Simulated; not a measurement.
# Mn2C2O5, r2SCAN: a self-consistent calculation at fixed positions

Program: an electronic-structure code (development build), plane waves with its own PAW datasets. The cell is a crystal's, with a point defect. It was generated, and needn't be a real material.

## Input

Lengths are in Å, energies in eV and positions fractional. Keys for the starting density, mixing and convergence are left out.

```yaml
crystal:
  lattice:
    - [4.830504, -0.033709, 0.154763]
    - [-2.255829, 1.47367, 5.337936]
    - [2.444445, -4.074028, -0.005359]
  atoms:
    - { symbol: Mn, position: [0.002775, 0.008286, 0.000544], spin: 4.5 }
    - { symbol: Mn, position: [0.495264, 0.509743, 0.514661], spin: -4.5 }
    - { symbol: C, position: [0.252157, 0.751145, 0.266814] }
    - { symbol: C, position: [0.758995, 0.255491, 0.730855] }
    - { symbol: O, position: [0.531112, 0.764264, 0.264439] }
    - { symbol: O, position: [0.978032, 0.747056, 0.505501] }
    - { symbol: O, position: [0.507362, 0.26856, 0.768172] }
    - { symbol: O, position: [0.748388, 0.260853, 0.017678] }
    - { symbol: O, position: [0.003916, 0.241506, 0.484872] }
kpoints:
  mp_grid: { grid: [5, 4, 5], shift: [0.5, 0.0, 0.0] }
magnetization:
  spin_polarized: true
scf:
  occupations: { method: fermi_dirac }
hamiltonian:
  pseudopotentials: { kind: paw }
  xc: r2scan
basis:
  ecutwfc: 500
```

## Result

- Free energy: -11151.7072 eV per cell, -1239.0786 eV per atom (its zero depends on the PAW datasets)
- Energy extrapolated to zero smearing: -11151.7071 eV per cell
- Valence electrons: 68
- k-points at the start of the run: 51
- Spin: collinear
- Total spin moment of the cell: about 0.0 μB

Electrons near each atom are the smooth valence density's integral over a sphere (radii in Å: Mn 1.40, C 1.06, O 0.95). The spheres may overlap, only waves up to 11 Å⁻¹ are summed, and the values aren't ionic charges. The spin moments are the program's own, from other spheres that don't overlap.

| Atom | Electrons | Spin moment, μB |
|---|---|---|
| Mn 1 | 13.78 | 4.23 |
| Mn 2 | 13.79 | -4.24 |
| C 3 | 5.24 | 0.00 |
| C 4 | 7.05 | 0.00 |
| O 5 | 5.92 | 0.00 |
| O 6 | 6.05 | -0.01 |
| O 7 | 6.21 | 0.00 |
| O 8 | 5.98 | 0.00 |
| O 9 | 6.23 | 0.00 |

Long-wave Fourier components of the smooth valence density, as its integral over the cell times exp(-iG·r), in electrons:

| h k l | d, Å | Re | Im |
|---|---|---|---|
| 0 1 0 | 5.376 | -0.43 | -5.27 |
| 1 0 0 | 4.062 | 0.02 | 6.21 |
| 1 -1 1 | 4.008 | 4.99 | -0.55 |
| 0 0 1 | 3.895 | -5.19 | -0.01 |
| 1 0 1 | 3.760 | 9.05 | 2.99 |
| 0 1 -1 | 3.683 | 8.55 | -4.84 |
| 1 -1 0 | 3.560 | 14.3 | 1.15 |
| 1 1 0 | 2.995 | 28.1 | -1.48 |
| 1 -2 1 | 2.852 | 31.8 | -2.54 |
| 0 1 1 | 2.803 | 30.2 | -7.91 |
| 0 2 0 | 2.688 | -5.22 | -0.37 |
| 1 1 1 | 2.596 | -3.75 | 2.39 |
| 0 2 -1 | 2.575 | 4.43 | -0.26 |
| 1 -2 0 | 2.451 | 0.65 | -3.48 |

This state isn't known to be the ground state.
